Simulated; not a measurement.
# GeS4Na3, revPBE0: a self-consistent calculation at fixed positions

Program: an electronic-structure code (development build), plane waves with its own PAW datasets. The cell is a known structure type with other elements put in, at an estimated volume. It was generated, and needn't be a real material.

## Input

Lengths are in Å, energies in eV and positions fractional. Keys for the starting density, mixing and convergence are left out.

```yaml
crystal:
  lattice:
    - [-3.596639, 3.596639, 3.596639]
    - [3.596639, -3.596639, 3.596639]
    - [3.596639, 3.596639, -3.596639]
  atoms:
    - { symbol: Ge, position: [0.0, 0.0, 0.0] }
    - { symbol: S, position: [0.3804, 0.3804, 0.3804] }
    - { symbol: S, position: [0.6196, 0.0, 0.0] }
    - { symbol: S, position: [0.0, 0.0, 0.6196] }
    - { symbol: S, position: [0.0, 0.6196, 0.0] }
    - { symbol: Na, position: [0.0, 0.5, 0.5] }
    - { symbol: Na, position: [0.5, 0.0, 0.5] }
    - { symbol: Na, position: [0.5, 0.5, 0.0] }
kpoints:
  mp_grid: { grid: [2, 2, 2], shift: [0, 0, 0] }
magnetization:
  spin_polarized: false
scf:
  occupations: { method: cold, width: 0.092 }
hamiltonian:
  pseudopotentials: { kind: paw }
  xc: revpbe0
basis:
  ecutwfc: 420
```

## Result

The hybrid ran on the mesh above. Its free energy and density were then corrected to a 4×4×4 mesh, by adding the change that a revPBE run showed between the two meshes.

- Free energy: -12387.2786 eV per cell, -1548.4098 eV per atom (its zero depends on the PAW datasets)
- Valence electrons: 65
- k-points at the start of the run: 3
- Spin: not polarised

Electrons near each atom are the smooth valence density's integral over a sphere (radii in Å: Ge 1.40, S 1.32, Na 1.40). The spheres may overlap, only waves up to 11 Å⁻¹ are summed, and the values aren't ionic charges.

| Atom | Electrons |
|---|---|
| Ge 1 | 12.89 |
| S 2 | 5.21 |
| S 3 | 5.21 |
| S 4 | 5.21 |
| S 5 | 5.21 |
| Na 6 | 8.18 |
| Na 7 | 8.18 |
| Na 8 | 8.18 |

Long-wave Fourier components of the smooth valence density, as its integral over the cell times exp(-iG·r), in electrons:

| h k l | d, Å | Re | Im |
|---|---|---|---|
| 0 0 1 | 5.086 | 6.52 | 0.00 |
| 0 1 0 | 5.086 | 6.52 | 0.00 |
| 0 1 -1 | 5.086 | 6.52 | 0.00 |
| 1 0 0 | 5.086 | 6.52 | 0.00 |
| 1 0 -1 | 5.086 | 6.52 | 0.00 |
| 1 -1 0 | 5.086 | 6.52 | 0.00 |
| 1 1 -1 | 3.597 | 21.7 | 0.00 |
| 1 -1 1 | 3.597 | 21.7 | 0.00 |
| 1 -1 -1 | 3.597 | 21.7 | 0.00 |
| 0 1 1 | 2.937 | 1.81 | 6.08 |
| 0 1 -2 | 2.937 | 1.81 | 6.08 |
| 0 2 -1 | 2.937 | 1.81 | -6.08 |
| 1 0 1 | 2.937 | 1.81 | 6.08 |
| 1 0 -2 | 2.937 | 1.81 | 6.08 |

This state isn't known to be the ground state.
